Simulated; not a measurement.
# HfCa, a composed functional: a self-consistent calculation at fixed positions

Program: an electronic-structure code (development build), plane waves with its own PAW datasets. The cell is a known structure type with other elements put in, then strained and with its atoms displaced. It was generated, and needn't be a real material.

## Input

Lengths are in Å, energies in eV and positions fractional. Keys for the starting density, mixing and convergence are left out.

```yaml
crystal:
  lattice:
    - [-0.000346, 2.784232, 2.784614]
    - [2.78518, -0.000257, 2.784525]
    - [2.784106, 2.783069, 0.000817]
  atoms:
    - { symbol: Hf, position: [0.505512, 0.475918, 0.499478] }
    - { symbol: Ca, position: [0.012343, 0.996478, 0.997063] }
kpoints:
  mp_grid: { grid: [6, 6, 6], shift: [0.0, 0.0, 0.0] }
magnetization:
  spin_polarized: false
scf:
  occupations: { method: tetrahedron }
  lower_state_search: "off"
hamiltonian:
  pseudopotentials: { kind: paw }
  xc:
    exchange: { pbe: { weight: 1.0, kappa: 1.174, mu: 0.1725 } }
    correlation: pbe
basis:
  ecutwfc: 420
```

## Result

- Free energy: -17462.1274 eV per cell, -8731.0637 eV per atom (its zero depends on the PAW datasets)
- Valence electrons: 36
- k-points at the start of the run: 112
- Spin: not polarised

Electrons near each atom are the smooth valence density's integral over a sphere (radii in Å: Hf 1.40, Ca 1.40). The spheres may overlap, only waves up to 11 Å⁻¹ are summed, and the values aren't ionic charges.

| Atom | Electrons |
|---|---|
| Hf 1 | 24.08 |
| Ca 2 | 9.06 |

Long-wave Fourier components of the smooth valence density, as its integral over the cell times exp(-iG·r), in electrons:

| h k l | d, Å | Re | Im |
|---|---|---|---|
| 1 0 0 | 3.216 | -12.1 | 0.17 |
| 0 1 0 | 3.216 | -11.9 | -2.58 |
| 1 1 1 | 3.215 | -12.0 | -2.37 |
| 0 0 1 | 3.214 | -12.1 | 0.05 |
| 0 1 1 | 2.785 | 21.4 | 2.74 |
| 1 1 0 | 2.784 | 21.5 | 1.63 |
| 1 0 1 | 2.784 | 21.6 | -0.82 |
| 1 -1 0 | 1.969 | 15.3 | -2.57 |
| 1 2 1 | 1.969 | 15.1 | 3.16 |
| 2 1 1 | 1.969 | 15.4 | 0.62 |
| 1 0 -1 | 1.969 | 15.5 | -0.79 |
| 1 1 2 | 1.968 | 15.4 | 1.41 |
| 0 1 -1 | 1.968 | 15.4 | 1.78 |
| 0 2 1 | 1.679 | -6.51 | -2.74 |

This state isn't known to be the ground state.
